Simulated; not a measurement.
# CrN, a composed functional: a self-consistent calculation at fixed positions

Program: an electronic-structure code (development build), plane waves with its own PAW datasets. The cell is a known structure type with other elements put in, at an estimated volume. It was generated, and needn't be a real material.

## Input

Lengths are in Å, energies in eV and positions fractional. Keys for the starting density, mixing and convergence are left out.

```yaml
crystal:
  lattice:
    - [0.0, 2.151803, 2.151803]
    - [2.151803, 0.0, 2.151803]
    - [2.151803, 2.151803, 0.0]
  atoms:
    - { symbol: Cr, position: [0.0, 0.0, 0.0], spin: 3.0 }
    - { symbol: "N", position: [0.5, 0.5, 0.5] }
kpoints:
  mp_grid: { grid: [7, 7, 7], shift: [0, 0, 0] }
magnetization:
  spin_polarized: true
scf:
  occupations: { method: gaussian, width: 0.2374 }
hamiltonian:
  pseudopotentials: { kind: paw }
  xc: { preset: r2scan0, exx: 0.279 }
basis:
  ecutwfc: 500
```

## Result

- Free energy: -3767.0961 eV per cell, -1883.5481 eV per atom (its zero depends on the PAW datasets)
- Energy extrapolated to zero smearing: -3767.0961 eV per cell
- Valence electrons: 19
- k-points at the start of the run: 20
- Spin: collinear
- Total spin moment of the cell: about 3.0 μB

Electrons near each atom are the smooth valence density's integral over a sphere (radii in Å: Cr 1.40, N 1.02). The spheres may overlap, only waves up to 11 Å⁻¹ are summed, and the values aren't ionic charges. The spin moments are the program's own, from other spheres that don't overlap.

| Atom | Electrons | Spin moment, μB |
|---|---|---|
| Cr 1 | 13.48 | 2.62 |
| N 2 | 4.99 | 0.02 |

Long-wave Fourier components of the smooth valence density, as its integral over the cell times exp(-iG·r), in electrons:

| h k l | d, Å | Re | Im |
|---|---|---|---|
| 0 0 1 | 2.485 | 5.20 | 0.00 |
| 0 1 0 | 2.485 | 5.20 | 0.00 |
| 1 0 0 | 2.485 | 5.20 | 0.00 |
| 1 1 1 | 2.485 | 5.20 | 0.00 |
| 0 1 1 | 2.152 | 9.48 | 0.00 |
| 1 0 1 | 2.152 | 9.48 | 0.00 |
| 1 1 0 | 2.152 | 9.48 | 0.00 |
| 0 1 -1 | 1.522 | 5.65 | 0.00 |
| 1 0 -1 | 1.522 | 5.65 | 0.00 |
| 1 1 2 | 1.522 | 5.65 | 0.00 |
| 1 2 1 | 1.522 | 5.65 | 0.00 |
| 1 -1 0 | 1.522 | 5.65 | 0.00 |
| 2 1 1 | 1.522 | 5.65 | 0.00 |
| 0 1 2 | 1.298 | 2.83 | 0.00 |

This state isn't known to be the ground state. A hybrid can settle in a wrong state on a partly filled d or f shell, so these values are doubtful.
